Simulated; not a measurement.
# HgS4Cd, revPBE: a self-consistent calculation at fixed positions

Program: an electronic-structure code (development build), plane waves with its own PAW datasets. The cell is a slab in vacuum. It was generated, and needn't be a real material.

## Input

Lengths are in Å, energies in eV and positions fractional. Keys for the starting density, mixing and convergence are left out.

```yaml
crystal:
  lattice:
    - [8.572124, 0.0, 0.0]
    - [1.33343, 4.305783, 0.0]
    - [0.0, 0.0, 23.37958027]
  atoms:
    - { symbol: Hg, position: [0.916015, 0.554153, 0.61823038] }
    - { symbol: S, position: [0.278443, 0.633118, 0.63643488] }
    - { symbol: S, position: [0.984562, 0.59757, 0.36356512] }
    - { symbol: S, position: [0.713867, 0.81638, 0.610359] }
    - { symbol: S, position: [0.039755, 0.123755, 0.51666235] }
    - { symbol: Cd, position: [0.473695, 0.511035, 0.45788952] }
kpoints:
  mp_grid: { grid: [3, 4, 1], shift: [0.0, 0.0, 0.0] }
magnetization:
  spin_polarized: false
scf:
  occupations: { method: fermi_dirac, width: 0.0189 }
  lower_state_search: "off"
hamiltonian:
  pseudopotentials: { kind: paw }
  xc: revpbe
efield:
  axis: 3
  dipole_correction: true
basis:
  ecutwfc: 420
```

## Result

- Free energy: -25688.5408 eV per cell, -4281.4235 eV per atom (its zero depends on the PAW datasets)
- Energy extrapolated to zero smearing: -25688.5217 eV per cell
- Valence electrons: 64
- k-points at the start of the run: 7
- Spin: not polarised

Electrons near each atom are the smooth valence density's integral over a sphere (radii in Å: Hg 1.40, S 1.32, Cd 1.40). The spheres may overlap, only waves up to 11 Å⁻¹ are summed, and the values aren't ionic charges.

| Atom | Electrons |
|---|---|
| Hg 1 | 19.13 |
| S 2 | 4.77 |
| S 3 | 4.73 |
| S 4 | 6.46 |
| S 5 | 4.77 |
| Cd 6 | 18.47 |

Long-wave Fourier components of the smooth valence density, as its integral over the cell times exp(-iG·r), in electrons:

| h k l | d, Å | Re | Im |
|---|---|---|---|
| 0 0 1 | 23.380 | -51.9 | 12.6 |
| 0 0 2 | 11.690 | 23.2 | -16.2 |
| 1 0 0 | 8.188 | 6.00 | 5.35 |
| 0 0 3 | 7.793 | 4.70 | 7.64 |
| 1 0 1 | 7.728 | -6.96 | 7.00 |
| 1 0 -1 | 7.728 | 4.73 | -13.9 |
| 1 0 2 | 6.707 | -0.38 | -19.7 |
| 1 0 -2 | 6.707 | -19.6 | 16.8 |
| 0 0 4 | 5.845 | -17.7 | 8.66 |
| 1 0 3 | 5.645 | 9.61 | 28.5 |
| 1 0 -3 | 5.645 | 29.2 | -14.3 |
| 1 0 4 | 4.757 | -14.3 | -30.1 |
| 1 0 -4 | 4.757 | -26.6 | 8.77 |
| 0 0 5 | 4.676 | 13.3 | -23.9 |

This state isn't known to be the ground state.
